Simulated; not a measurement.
# Li3N, HSE06: a self-consistent calculation at fixed positions

Program: an electronic-structure code (development build), plane waves with its own PAW datasets. The cell matches entry 4311893 of the Crystallography Open Database, at 1.042 times its volume per atom.

## Input

Lengths are in Å, energies in eV and positions fractional. Keys for the starting density, mixing and convergence are left out.

```yaml
crystal:
  lattice:
    - [3.72755297, 0.0, 0.0]
    - [-1.86378156, 3.22815198, 0.0]
    - [0.0, 0.0, 3.93404505]
  atoms:
    - { symbol: Li, position: [0.0, 0.0, 0.5] }
    - { symbol: Li, position: [0.3333, 0.6667, 0.0] }
    - { symbol: Li, position: [0.6666, 0.3333, 0.0] }
    - { symbol: "N", position: [0.0, 0.0, 0.0] }
kpoints:
  mp_grid: { grid: [2, 2, 2], shift: [0, 0, 0] }
magnetization:
  spin_polarized: true
scf:
  occupations: { method: fermi_dirac, width: 0.0526 }
hamiltonian:
  pseudopotentials: { kind: paw }
  xc: hse06
basis:
  ecutwfc: 420
```

## Result

The hybrid ran on the mesh above. Its free energy and density were then corrected to a 6×6×5 mesh, by adding the change that a PBE run showed between the two meshes.

- Free energy: -999.5499 eV per cell, -249.8875 eV per atom (its zero depends on the PAW datasets)
- Valence electrons: 14
- k-points at the start of the run: 6
- Spin: collinear, with every site's spin moment under 0.01 μB

Electrons near each atom are the smooth valence density's integral over a sphere (radii in Å: Li 1.40, N 1.02). The spheres may overlap, only waves up to 11 Å⁻¹ are summed, and the values aren't ionic charges.

| Atom | Electrons |
|---|---|
| Li 1 | 3.24 |
| Li 2 | 3.18 |
| Li 3 | 3.18 |
| N 4 | 4.74 |

Long-wave Fourier components of the smooth valence density, as its integral over the cell times exp(-iG·r), in electrons:

| h k l | d, Å | Re | Im |
|---|---|---|---|
| 0 0 1 | 3.934 | 6.58 | 0.00 |
| 1 0 0 | 3.228 | 3.85 | 0.00 |
| 1 -1 0 | 3.228 | 3.85 | 0.00 |
| 0 1 0 | 3.228 | 3.85 | 0.00 |
| 1 0 1 | 2.495 | -0.55 | 0.00 |
| 1 0 -1 | 2.495 | -0.55 | 0.00 |
| 1 -1 1 | 2.495 | -0.55 | 0.00 |
| 1 -1 -1 | 2.495 | -0.55 | 0.00 |
| 0 1 1 | 2.495 | -0.55 | 0.00 |
| 0 1 -1 | 2.495 | -0.55 | 0.00 |
| 0 0 2 | 1.967 | 6.32 | 0.00 |
| 2 -1 0 | 1.864 | 5.95 | 0.00 |
| 1 1 0 | 1.864 | 5.95 | 0.00 |
| 1 -2 0 | 1.864 | 5.95 | 0.00 |

This state isn't known to be the ground state.
